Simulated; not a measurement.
# HgCl, PBE: a self-consistent calculation at fixed positions

Program: an electronic-structure code (development build), plane waves with its own PAW datasets. The cell is a known structure type with other elements put in, at an estimated volume. It was generated, and needn't be a real material.

## Input

Lengths are in Å, energies in eV and positions fractional. Keys for the starting density, mixing and convergence are left out.

```yaml
crystal:
  lattice:
    - [3.770921, 0.0, 0.0]
    - [0.0, 3.770921, 0.0]
    - [0.0, 0.0, 3.770921]
  atoms:
    - { symbol: Hg, position: [0.0, 0.0, 0.0] }
    - { symbol: Cl, position: [0.5, 0.5, 0.5] }
kpoints:
  mp_grid: { grid: [5, 5, 5], shift: [0.0, 0.0, 0.0] }
magnetization:
  spin_polarized: false
scf:
  occupations: { method: gaussian, width: 0.1177 }
  lower_state_search: "off"
hamiltonian:
  pseudopotentials: { kind: paw }
  xc: pbe
basis:
  ecutwfc: 420
```

## Result

- Free energy: -14893.0977 eV per cell, -7446.5488 eV per atom (its zero depends on the PAW datasets)
- Energy extrapolated to zero smearing: -14893.0932 eV per cell
- Valence electrons: 27
- k-points at the start of the run: 10
- Spin: not polarised

Electrons near each atom are the smooth valence density's integral over a sphere (radii in Å: Hg 1.40, Cl 1.28). The spheres may overlap, only waves up to 11 Å⁻¹ are summed, and the values aren't ionic charges.

| Atom | Electrons |
|---|---|
| Hg 1 | 18.32 |
| Cl 2 | 6.04 |

Long-wave Fourier components of the smooth valence density, as the integral over the cell of the density times exp(-iG·r), in electrons:

| h k l | d, Å | Re | Im |
|---|---|---|---|
| 0 0 1 | 3.771 | 10.1 | 0.00 |
| 0 1 0 | 3.771 | 10.1 | 0.00 |
| 1 0 0 | 3.771 | 10.1 | 0.00 |
| 0 1 1 | 2.666 | 14.1 | 0.00 |
| 0 1 -1 | 2.666 | 14.1 | 0.00 |
| 1 0 1 | 2.666 | 14.1 | 0.00 |
| 1 0 -1 | 2.666 | 14.1 | 0.00 |
| 1 1 0 | 2.666 | 14.1 | 0.00 |
| 1 -1 0 | 2.666 | 14.1 | 0.00 |
| 1 1 1 | 2.177 | 7.12 | 0.00 |
| 1 1 -1 | 2.177 | 7.12 | 0.00 |
| 1 -1 1 | 2.177 | 7.12 | 0.00 |
| 1 -1 -1 | 2.177 | 7.12 | 0.00 |
| 0 0 2 | 1.885 | 8.18 | 0.00 |

This state isn't known to be the ground state.
